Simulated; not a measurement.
# N4Be4Ca2, r2SCAN: a self-consistent calculation at fixed positions

Program: an electronic-structure code (development build), plane waves with its own PAW datasets. The cell matches entry 1535033 of the Crystallography Open Database, at 1.009 times its volume per atom.

## Input

Lengths are in Å, energies in eV and positions fractional. Keys for the starting density, mixing and convergence are left out.

```yaml
crystal:
  lattice:
    - [-2.788995, 2.788995, 3.450049]
    - [2.788995, -2.788995, 3.450049]
    - [2.788995, 2.788995, -3.450049]
  atoms:
    - { symbol: "N", position: [0.3312, 0.8312, 0.1624] }
    - { symbol: "N", position: [0.8312, 0.6688, 0.5] }
    - { symbol: "N", position: [0.6688, 0.1688, 0.8376] }
    - { symbol: "N", position: [0.1688, 0.3312, 0.5] }
    - { symbol: Be, position: [0.8794, 0.3794, 0.2588] }
    - { symbol: Be, position: [0.3794, 0.1206, 0.5] }
    - { symbol: Be, position: [0.1206, 0.6206, 0.7412] }
    - { symbol: Be, position: [0.6206, 0.8794, 0.5] }
    - { symbol: Ca, position: [0.25, 0.25, 0.0] }
    - { symbol: Ca, position: [0.75, 0.75, 0.0] }
kpoints:
  mp_grid: { grid: [4, 4, 5], shift: [0.0, 0.0, 0.5] }
magnetization:
  spin_polarized: false
scf:
  occupations: { method: fermi_dirac }
  lower_state_search: "off"
hamiltonian:
  pseudopotentials: { kind: paw }
  xc: r2scan
basis:
  ecutwfc: 500
```

## Result

- Free energy: -5568.5318 eV per cell, -556.8532 eV per atom (its zero depends on the PAW datasets)
- Energy extrapolated to zero smearing: -5568.5318 eV per cell
- Valence electrons: 48
- k-points at the start of the run: 27
- Spin: not polarised

Electrons near each atom are the smooth valence density's integral over a sphere (radii in Å: N 1.02, Be 1.31, Ca 1.40). The spheres may overlap, only waves up to 11 Å⁻¹ are summed, and the values aren't ionic charges.

| Atom | Electrons |
|---|---|
| N 1 | 5.10 |
| N 2 | 5.10 |
| N 3 | 5.10 |
| N 4 | 5.10 |
| Be 5 | 3.89 |
| Be 6 | 3.89 |
| Be 7 | 3.89 |
| Be 8 | 3.89 |
| Ca 9 | 8.50 |
| Ca 10 | 8.50 |

Long-wave Fourier components of the smooth valence density, as its integral over the cell times exp(-iG·r), in electrons:

| h k l | d, Å | Re | Im |
|---|---|---|---|
| 0 0 1 | 3.944 | 7.70 | 0.00 |
| 1 -1 0 | 3.944 | 7.70 | 0.00 |
| 1 1 -1 | 3.450 | 6.45 | 0.00 |
| 1 -1 1 | 2.789 | 3.65 | 0.00 |
| 1 -1 -1 | 2.789 | 3.65 | 0.00 |
| 0 2 -1 | 2.597 | -13.7 | 0.00 |
| 1 1 0 | 2.597 | -13.7 | 0.00 |
| 1 1 -2 | 2.597 | -13.7 | 0.00 |
| 2 0 -1 | 2.597 | -13.7 | 0.00 |
| 0 1 1 | 2.346 | 7.54 | 0.00 |
| 0 1 -2 | 2.346 | -7.54 | 0.00 |
| 1 0 1 | 2.346 | -7.54 | 0.00 |
| 1 -2 1 | 2.346 | 7.54 | 0.00 |
| 1 0 -2 | 2.346 | 7.54 | 0.00 |

This state isn't known to be the ground state.
